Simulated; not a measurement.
# Mn2Cs2C6N6, PBE: a self-consistent calculation at fixed positions

Program: an electronic-structure code (development build), plane waves with its own PAW datasets. The cell is disordered. It was generated, and needn't be a real material.

## Input

Lengths are in Å, energies in eV and positions fractional. Keys for the starting density, mixing and convergence are left out.

```yaml
crystal:
  lattice:
    - [7.112226, 0.146069, -0.485154]
    - [-0.485947, 5.673505, 0.84542]
    - [-0.061301, 0.497973, 7.863375]
  atoms:
    - { symbol: Mn, position: [0.348853, 0.955996, 0.126518] }
    - { symbol: Mn, position: [0.867733, 0.305863, 0.847172] }
    - { symbol: Cs, position: [0.343547, 0.074549, 0.658821] }
    - { symbol: Cs, position: [0.64809, 0.456282, 0.21622] }
    - { symbol: C, position: [0.107572, 0.881935, 0.345013] }
    - { symbol: C, position: [0.074851, 0.615683, 0.569412] }
    - { symbol: C, position: [0.715788, 0.818433, 0.848703] }
    - { symbol: C, position: [0.22845, 0.370168, 0.945571] }
    - { symbol: C, position: [0.76713, 0.61252, 0.585285] }
    - { symbol: C, position: [0.799488, 0.998615, 0.114767] }
    - { symbol: "N", position: [0.018626, 0.787965, 0.107948] }
    - { symbol: "N", position: [0.948338, 0.292896, 0.529633] }
    - { symbol: "N", position: [0.149082, 0.254045, 0.262492] }
    - { symbol: "N", position: [0.236638, 0.576569, 0.319715] }
    - { symbol: "N", position: [0.828229, 0.892896, 0.383425] }
    - { symbol: "N", position: [0.478092, 0.623893, 0.533821] }
kpoints:
  mp_grid: { grid: [3, 3, 3], shift: [0.0, 0.0, 0.0] }
magnetization:
  spin_polarized: false
scf:
  occupations: { method: cold, width: 0.0137 }
  lower_state_search: "off"
hamiltonian:
  pseudopotentials: { kind: paw }
  xc: pbe
basis:
  ecutwfc: 420
```

## Result

- Free energy: -22892.3215 eV per cell, -1430.7701 eV per atom (its zero depends on the PAW datasets)
- Energy extrapolated to zero smearing: -22892.3215 eV per cell
- Valence electrons: 102
- k-points at the start of the run: 14
- Spin: not polarised

Electrons near each atom are the smooth valence density's integral over a sphere (radii in Å: Mn 1.40, Cs 1.40, C 1.06, N 1.02). The spheres may overlap, only waves up to 11 Å⁻¹ are summed, and the values aren't ionic charges.

| Atom | Electrons |
|---|---|
| Mn 1 | 13.73 |
| Mn 2 | 13.68 |
| Cs 3 | 6.69 |
| Cs 4 | 6.71 |
| C 5 | 3.11 |
| C 6 | 3.00 |
| C 7 | 2.93 |
| C 8 | 2.96 |
| C 9 | 3.04 |
| C 10 | 3.07 |
| N 11 | 4.24 |
| N 12 | 4.20 |
| N 13 | 4.18 |
| N 14 | 4.21 |
| N 15 | 4.25 |
| N 16 | 4.20 |

Long-wave Fourier components of the smooth valence density, as its integral over the cell times exp(-iG·r), in electrons:

| h k l | d, Å | Re | Im |
|---|---|---|---|
| 0 0 1 | 7.691 | 3.69 | -10.5 |
| 1 0 0 | 7.098 | 10.0 | -2.16 |
| 0 1 0 | 5.619 | 3.63 | -2.61 |
| 1 0 -1 | 5.380 | 12.8 | -3.60 |
| 1 0 1 | 5.066 | -14.8 | 4.92 |
| 0 1 1 | 5.058 | 23.4 | -15.4 |
| 1 -1 0 | 4.540 | -9.63 | -1.96 |
| 1 -1 -1 | 4.314 | -1.46 | 3.61 |
| 1 1 0 | 4.282 | -1.06 | -19.1 |
| 0 1 -1 | 4.149 | -2.66 | 2.53 |
| 1 1 1 | 3.948 | 6.61 | -9.88 |
| 0 0 2 | 3.845 | -4.33 | -6.47 |
| 1 -1 1 | 3.601 | -16.6 | -10.7 |
| 1 1 -1 | 3.564 | -8.20 | -1.41 |

This state isn't known to be the ground state.
